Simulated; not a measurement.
# Pb4O2F2Br2, PBE: a self-consistent calculation at fixed positions

Program: an electronic-structure code (development build), plane waves with its own PAW datasets. The cell is a known structure type with other elements put in, then strained and with its atoms displaced. It was generated, and needn't be a real material.

## Input

Lengths are in Å, energies in eV and positions fractional. Keys for the starting density, mixing and convergence are left out.

```yaml
crystal:
  lattice:
    - [-5.929753, -0.130907, -0.07176]
    - [-0.130907, -5.780302, -0.201413]
    - [0.144112, 3.110928, 6.549381]
  atoms:
    - { symbol: Pb, position: [0.776165, 0.915418, 0.297141] }
    - { symbol: Pb, position: [0.222081, 0.40811, 0.280972] }
    - { symbol: Pb, position: [0.789492, 0.610117, 0.711342] }
    - { symbol: Pb, position: [0.208808, 0.103352, 0.68825] }
    - { symbol: O, position: [0.009034, 0.237444, 0.494472] }
    - { symbol: O, position: [0.98754, 0.775306, 0.517793] }
    - { symbol: F, position: [0.506312, 0.258479, 0.503503] }
    - { symbol: F, position: [0.491272, 0.745538, 0.511235] }
    - { symbol: Br, position: [0.781318, 0.264349, 0.009016] }
    - { symbol: Br, position: [0.233682, 0.752299, 0.014786] }
kpoints:
  mp_grid: { grid: [3, 4, 3], shift: [0.5, 0.5, 0.5] }
magnetization:
  spin_polarized: false
scf:
  occupations: { method: fermi_dirac }
  lower_state_search: "off"
hamiltonian:
  pseudopotentials: { kind: paw }
  xc: pbe
basis:
  ecutwfc: 420
```

## Result

- Free energy: -55947.6995 eV per cell, -5594.7699 eV per atom (its zero depends on the PAW datasets)
- Energy extrapolated to zero smearing: -55947.6995 eV per cell
- Valence electrons: 96
- k-points at the start of the run: 18
- Spin: not polarised

Electrons near each atom are the smooth valence density's integral over a sphere (radii in Å: Pb 1.40, O 0.95, F 0.96, Br 1.40). The spheres may overlap, only waves up to 11 Å⁻¹ are summed, and the values aren't ionic charges.

| Atom | Electrons |
|---|---|
| Pb 1 | 11.87 |
| Pb 2 | 11.78 |
| Pb 3 | 11.82 |
| Pb 4 | 11.98 |
| O 5 | 5.64 |
| O 6 | 5.62 |
| F 7 | 6.66 |
| F 8 | 6.67 |
| Br 9 | 6.07 |
| Br 10 | 6.06 |

Long-wave Fourier components of the smooth valence density, as its integral over the cell times exp(-iG·r), in electrons:

| h k l | d, Å | Re | Im |
|---|---|---|---|
| 0 0 1 | 6.436 | -26.1 | -0.25 |
| 1 0 0 | 5.924 | 9.30 | -0.03 |
| 0 1 -1 | 5.401 | -1.36 | 0.51 |
| 0 1 0 | 5.133 | 0.96 | -0.09 |
| 1 0 -1 | 4.407 | 1.81 | -0.90 |
| 1 0 1 | 4.312 | 0.20 | 1.44 |
| 1 1 -1 | 4.095 | -16.1 | 1.65 |
| 1 1 0 | 3.938 | -11.1 | 0.52 |
| 1 -1 1 | 3.896 | 12.8 | 2.41 |
| 1 -1 0 | 3.823 | 14.4 | 1.58 |
| 0 1 -2 | 3.560 | 1.26 | -0.23 |
| 0 1 1 | 3.335 | -4.28 | 0.34 |
| 0 0 2 | 3.218 | 0.22 | -4.58 |
| 1 1 -2 | 3.114 | 34.7 | -3.02 |

This state isn't known to be the ground state.
